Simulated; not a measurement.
# Lu4O8Sc2, r2SCAN: a self-consistent calculation at fixed positions

Program: an electronic-structure code (development build), plane waves with its own PAW datasets. The cell is a known structure type with other elements put in, then strained and with its atoms displaced. It was generated, and needn't be a real material.

## Input

Lengths are in Å, energies in eV and positions fractional. Keys for the starting density, mixing and convergence are left out.

```yaml
crystal:
  lattice:
    - [5.450081, 3.308799, 0.098884]
    - [5.490196, -3.37451, 0.083502]
    - [-0.036682, -0.013241, -5.67908]
  atoms:
    - { symbol: Lu, position: [0.650664, 0.942525, 0.753803] }
    - { symbol: Lu, position: [0.052451, 0.347674, 0.741667] }
    - { symbol: Lu, position: [0.351593, 0.0561, 0.243099] }
    - { symbol: Lu, position: [0.948668, 0.646844, 0.253441] }
    - { symbol: O, position: [0.269609, 0.978431, 0.876997] }
    - { symbol: O, position: [0.01826, 0.732148, 0.621774] }
    - { symbol: O, position: [0.734973, 0.016187, 0.112968] }
    - { symbol: O, position: [0.986166, 0.26728, 0.379637] }
    - { symbol: Sc, position: [0.327533, 0.673253, 0.745472] }
    - { symbol: Sc, position: [0.669933, 0.330023, 0.246718] }
    - { symbol: O, position: [0.490202, 0.294251, 0.557252] }
    - { symbol: O, position: [0.709468, 0.50994, 0.940165] }
    - { symbol: O, position: [0.51001, 0.705124, 0.433867] }
    - { symbol: O, position: [0.289663, 0.500353, 0.059415] }
kpoints:
  mp_grid: { grid: [3, 3, 3], shift: [0.5, 0.5, 0.5] }
magnetization:
  spin_polarized: false
scf:
  occupations: { method: fermi_dirac }
  lower_state_search: "off"
hamiltonian:
  pseudopotentials: { kind: paw }
  xc: r2scan
basis:
  ecutwfc: 500
```

## Result

- Free energy: -67828.4545 eV per cell, -4844.8896 eV per atom (its zero depends on the PAW datasets)
- Energy extrapolated to zero smearing: -67828.3527 eV per cell
- Valence electrons: 170
- k-points at the start of the run: 14
- Spin: not polarised

Electrons near each atom are the smooth valence density's integral over a sphere (radii in Å: Lu 1.40, O 0.95, Sc 1.40). The spheres may overlap, only waves up to 11 Å⁻¹ are summed, and the values aren't ionic charges.

| Atom | Electrons |
|---|---|
| Lu 1 | 22.93 |
| Lu 2 | 22.92 |
| Lu 3 | 22.92 |
| Lu 4 | 22.91 |
| O 5 | 5.76 |
| O 6 | 5.77 |
| O 7 | 5.75 |
| O 8 | 5.77 |
| Sc 9 | 10.00 |
| Sc 10 | 9.88 |
| O 11 | 5.63 |
| O 12 | 5.64 |
| O 13 | 5.63 |
| O 14 | 5.64 |

Long-wave Fourier components of the smooth valence density, as its integral over the cell times exp(-iG·r), in electrons:

| h k l | d, Å | Re | Im |
|---|---|---|---|
| 0 1 0 | 5.734 | 2.18 | 0.37 |
| 1 0 0 | 5.672 | 2.91 | -0.17 |
| 1 1 0 | 5.469 | -49.0 | -0.50 |
| 0 1 -1 | 4.051 | 3.32 | -0.34 |
| 1 0 -1 | 4.046 | -1.81 | 0.13 |
| 0 1 1 | 4.018 | 3.68 | 1.54 |
| 1 1 -1 | 3.985 | -0.53 | -0.08 |
| 1 0 1 | 3.981 | -4.60 | 0.94 |
| 1 1 1 | 3.894 | 0.98 | 0.55 |
| 1 -1 0 | 3.341 | -26.6 | 0.41 |
| 1 2 0 | 3.217 | -42.2 | 0.33 |
| 2 1 0 | 3.185 | -40.3 | -0.55 |
| 1 -1 -1 | 2.886 | 55.9 | -1.24 |
| 1 -1 1 | 2.874 | -56.7 | -0.15 |

This state isn't known to be the ground state.
